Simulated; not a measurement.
# F6KYCs2, PBEsol: a self-consistent calculation at fixed positions

Program: an electronic-structure code (development build), plane waves with its own PAW datasets. The cell matches entry 1539460 of the Crystallography Open Database, at 1.026 times its volume per atom.

## Input

Lengths are in Å, energies in eV and positions fractional. Keys for the starting density, mixing and convergence are left out.

```yaml
crystal:
  lattice:
    - [0.0, 4.763049, 4.763049]
    - [4.763049, 0.0, 4.763049]
    - [4.763049, 4.763049, 0.0]
  atoms:
    - { symbol: F, position: [0.775, 0.225, 0.225] }
    - { symbol: F, position: [0.225, 0.775, 0.225] }
    - { symbol: F, position: [0.225, 0.775, 0.775] }
    - { symbol: F, position: [0.775, 0.225, 0.775] }
    - { symbol: F, position: [0.225, 0.225, 0.775] }
    - { symbol: F, position: [0.775, 0.775, 0.225] }
    - { symbol: K, position: [0.5, 0.5, 0.5] }
    - { symbol: "Y", position: [0.0, 0.0, 0.0] }
    - { symbol: Cs, position: [0.25, 0.25, 0.25] }
    - { symbol: Cs, position: [0.75, 0.75, 0.75] }
kpoints:
  mp_grid: { grid: [4, 4, 4], shift: [0.0, 0.0, 0.0] }
magnetization:
  spin_polarized: false
scf:
  occupations: { method: gaussian, width: 0.0624 }
  lower_state_search: "off"
hamiltonian:
  pseudopotentials: { kind: paw }
  xc: pbesol
basis:
  ecutwfc: 420
```

## Result

- Free energy: -21301.9394 eV per cell, -2130.1939 eV per atom (its zero depends on the PAW datasets)
- Energy extrapolated to zero smearing: -21301.9394 eV per cell
- Valence electrons: 80
- k-points at the start of the run: 8
- Spin: not polarised

Electrons near each atom are the smooth valence density's integral over a sphere (radii in Å: F 0.96, K 1.40, Y 1.40, Cs 1.40). The spheres may overlap, only waves up to 11 Å⁻¹ are summed, and the values aren't ionic charges.

| Atom | Electrons |
|---|---|
| F 1 | 6.70 |
| F 2 | 6.70 |
| F 3 | 6.70 |
| F 4 | 6.70 |
| F 5 | 6.70 |
| F 6 | 6.70 |
| K 7 | 7.87 |
| Y 8 | 9.23 |
| Cs 9 | 6.68 |
| Cs 10 | 6.68 |

Long-wave Fourier components of the smooth valence density, as its integral over the cell times exp(-iG·r), in electrons:

| h k l | d, Å | Re | Im |
|---|---|---|---|
| 0 0 1 | 5.500 | 7.28 | 0.00 |
| 0 1 0 | 5.500 | 7.28 | 0.00 |
| 1 0 0 | 5.500 | 7.28 | 0.00 |
| 1 1 1 | 5.500 | 7.28 | 0.00 |
| 0 1 1 | 4.763 | 17.1 | 0.00 |
| 1 0 1 | 4.763 | 17.1 | 0.00 |
| 1 1 0 | 4.763 | 17.1 | 0.00 |
| 1 2 1 | 3.368 | 8.32 | 0.00 |
| 2 1 1 | 3.368 | 8.32 | 0.00 |
| 0 1 -1 | 3.368 | 8.32 | 0.00 |
| 1 0 -1 | 3.368 | 8.32 | 0.00 |
| 1 1 2 | 3.368 | 8.32 | 0.00 |
| 1 -1 0 | 3.368 | 8.32 | 0.00 |
| 0 1 2 | 2.872 | -1.36 | 0.00 |

This state isn't known to be the ground state.
